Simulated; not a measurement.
# Li2AgSn, revPBE: a self-consistent calculation at fixed positions

Program: an electronic-structure code (development build), plane waves with its own PAW datasets. The cell matches entry 1509448 of the Crystallography Open Database, at 0.988 times its volume per atom.

## Input

Lengths are in Å, energies in eV and positions fractional. Keys for the starting density, mixing and convergence are left out.

```yaml
crystal:
  lattice:
    - [0.0, 3.26333183, 3.26333183]
    - [3.26333183, 0.0, 3.26333183]
    - [3.26333183, 3.26333183, 0.0]
  atoms:
    - { symbol: Li, position: [0.5, 0.5, 0.5] }
    - { symbol: Ag, position: [0.75, 0.75, 0.75] }
    - { symbol: Li, position: [0.25, 0.25, 0.25] }
    - { symbol: Sn, position: [0.0, 0.0, 0.0] }
kpoints:
  mp_grid: { grid: [5, 5, 5], shift: [0.0, 0.0, 0.0] }
magnetization:
  spin_polarized: false
scf:
  occupations: { method: gaussian, width: 0.0175 }
  lower_state_search: "off"
hamiltonian:
  pseudopotentials: { kind: paw }
  xc: revpbe
basis:
  ecutwfc: 420
```

## Result

- Free energy: -14038.4795 eV per cell, -3509.6199 eV per atom (its zero depends on the PAW datasets)
- Energy extrapolated to zero smearing: -14038.4790 eV per cell
- Valence electrons: 39
- k-points at the start of the run: 10
- Spin: not polarised

Electrons near each atom are the smooth valence density's integral over a sphere (radii in Å: Li 1.40, Ag 1.40, Sn 1.40). The spheres may overlap, only waves up to 11 Å⁻¹ are summed, and the values aren't ionic charges.

| Atom | Electrons |
|---|---|
| Li 1 | 2.67 |
| Ag 2 | 18.14 |
| Li 3 | 2.74 |
| Sn 4 | 12.32 |

Long-wave Fourier components of the smooth valence density, as its integral over the cell times exp(-iG·r), in electrons:

| h k l | d, Å | Re | Im |
|---|---|---|---|
| 0 0 1 | 3.768 | 7.60 | 12.4 |
| 0 1 0 | 3.768 | 7.60 | 12.4 |
| 1 0 0 | 3.768 | 7.60 | 12.4 |
| 1 1 1 | 3.768 | 7.60 | -12.4 |
| 0 1 1 | 3.263 | -4.62 | 0.00 |
| 1 0 1 | 3.263 | -4.62 | 0.00 |
| 1 1 0 | 3.263 | -4.62 | 0.00 |
| 0 1 -1 | 2.308 | 19.3 | 0.00 |
| 1 0 -1 | 2.308 | 19.3 | 0.00 |
| 1 1 2 | 2.308 | 19.3 | 0.00 |
| 1 2 1 | 2.308 | 19.3 | 0.00 |
| 1 -1 0 | 2.308 | 19.3 | 0.00 |
| 2 1 1 | 2.308 | 19.3 | 0.00 |
| 0 1 2 | 1.968 | 3.60 | -6.65 |

This state isn't known to be the ground state.
